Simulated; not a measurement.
# TeS2Fe2, ωPBEh: a self-consistent calculation at fixed positions

Program: an electronic-structure code (development build), plane waves with its own PAW datasets. The cell is a known structure type with other elements put in, then strained and with its atoms displaced. It was generated, and needn't be a real material.

## Input

Lengths are in Å, energies in eV and positions fractional. Keys for the starting density, mixing and convergence are left out.

```yaml
crystal:
  lattice:
    - [0.039775, 3.783878, -0.022091]
    - [3.923475, 0.039775, -0.008018]
    - [1.9943, 1.94675, -5.924177]
  atoms:
    - { symbol: Te, position: [0.989494, 0.032373, 0.966817], spin: 0.0 }
    - { symbol: S, position: [0.22276, 0.757944, 0.480635], spin: 0.0 }
    - { symbol: S, position: [0.794961, 0.276293, 0.501409], spin: 0.0 }
    - { symbol: Fe, position: [0.294205, 0.290932, 0.323571], spin: 4.0 }
    - { symbol: Fe, position: [0.662546, 0.674303, 0.689492], spin: 4.0 }
kpoints:
  mp_grid: { grid: [5, 5, 3], shift: [0, 0, 0] }
magnetization:
  spin_polarized: true
scf:
  occupations: { method: fermi_dirac }
hamiltonian:
  pseudopotentials: { kind: paw }
  xc: wpbeh
basis:
  ecutwfc: 420
```

## Result

- Free energy: -17743.8929 eV per cell, -3548.7786 eV per atom (its zero depends on the PAW datasets)
- Energy extrapolated to zero smearing: -17743.8597 eV per cell
- Valence electrons: 60
- k-points at the start of the run: 38
- Spin: collinear
- Total spin moment of the cell: about 0.6 μB

Electrons near each atom are the smooth valence density's integral over a sphere (radii in Å: Te 1.40, S 1.32, Fe 1.40). The spheres may overlap, only waves up to 11 Å⁻¹ are summed, and the values aren't ionic charges. The spin moments are the program's own, from other spheres that don't overlap.

| Atom | Electrons | Spin moment, μB |
|---|---|---|
| Te 1 | 14.00 | -0.12 |
| S 2 | 5.93 | -0.01 |
| S 3 | 6.09 | -0.02 |
| Fe 4 | 16.49 | -2.00 |
| Fe 5 | 15.86 | 2.88 |

Long-wave Fourier components of the smooth valence density, as its integral over the cell times exp(-iG·r), in electrons:

| h k l | d, Å | Re | Im |
|---|---|---|---|
| 0 0 1 | 5.909 | -8.08 | 2.73 |
| 0 1 1 | 3.728 | -5.86 | -1.20 |
| 0 1 0 | 3.719 | 1.51 | -3.21 |
| 1 0 1 | 3.615 | -8.16 | 1.39 |
| 1 0 0 | 3.591 | 2.49 | -0.76 |
| 0 0 2 | 2.954 | -1.40 | 5.62 |
| 0 1 2 | 2.785 | 28.2 | 2.42 |
| 0 1 -1 | 2.774 | 29.4 | -0.16 |
| 1 1 1 | 2.752 | 24.1 | 5.23 |
| 1 0 2 | 2.745 | 29.8 | 5.22 |
| 1 0 -1 | 2.713 | 28.8 | 2.69 |
| 1 -1 0 | 2.696 | 25.3 | 2.59 |
| 1 1 2 | 2.505 | 9.82 | 1.77 |
| 1 1 0 | 2.484 | -3.08 | -5.18 |

This state isn't known to be the ground state. A hybrid can settle in a wrong state on a partly filled d or f shell, so these values are doubtful.
